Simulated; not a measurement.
# YB, PBE: a self-consistent calculation at fixed positions

Program: an electronic-structure code (development build), plane waves with its own PAW datasets. The cell is a known structure type with other elements put in, at an estimated volume. It was generated, and needn't be a real material.

## Input

Lengths are in Å, energies in eV and positions fractional. Keys for the starting density, mixing and convergence are left out.

```yaml
crystal:
  lattice:
    - [0.0, 2.49859, 2.49859]
    - [2.49859, 0.0, 2.49859]
    - [2.49859, 2.49859, 0.0]
  atoms:
    - { symbol: "Y", position: [0.5, 0.5, 0.5] }
    - { symbol: B, position: [0.0, 0.0, 0.0] }
kpoints:
  mp_grid: { grid: [6, 6, 6], shift: [0.0, 0.0, 0.0] }
magnetization:
  spin_polarized: false
scf:
  occupations: { method: tetrahedron }
  lower_state_search: "off"
hamiltonian:
  pseudopotentials: { kind: paw }
  xc: pbe
basis:
  ecutwfc: 420
```

## Result

- Free energy: -4003.4839 eV per cell, -2001.7420 eV per atom (its zero depends on the PAW datasets)
- Valence electrons: 14
- k-points at the start of the run: 16
- Spin: not polarised

Electrons near each atom are the smooth valence density's integral over a sphere (radii in Å: Y 1.40, B 1.15). The spheres may overlap, only waves up to 11 Å⁻¹ are summed, and the values aren't ionic charges.

| Atom | Electrons |
|---|---|
| Y 1 | 9.21 |
| B 2 | 2.70 |

Long-wave Fourier components of the smooth valence density, as its integral over the cell times exp(-iG·r), in electrons:

| h k l | d, Å | Re | Im |
|---|---|---|---|
| 0 0 1 | 2.885 | -3.76 | 0.00 |
| 0 1 0 | 2.885 | -3.76 | 0.00 |
| 1 0 0 | 2.885 | -3.76 | 0.00 |
| 1 1 1 | 2.885 | -3.76 | 0.00 |
| 0 1 1 | 2.499 | 5.12 | 0.00 |
| 1 0 1 | 2.499 | 5.12 | 0.00 |
| 1 1 0 | 2.499 | 5.12 | 0.00 |
| 0 1 -1 | 1.767 | 2.38 | 0.00 |
| 1 0 -1 | 1.767 | 2.38 | 0.00 |
| 1 1 2 | 1.767 | 2.38 | 0.00 |
| 1 2 1 | 1.767 | 2.38 | 0.00 |
| 1 -1 0 | 1.767 | 2.38 | 0.00 |
| 2 1 1 | 1.767 | 2.38 | 0.00 |
| 0 1 2 | 1.507 | -1.24 | 0.00 |

This state isn't known to be the ground state.
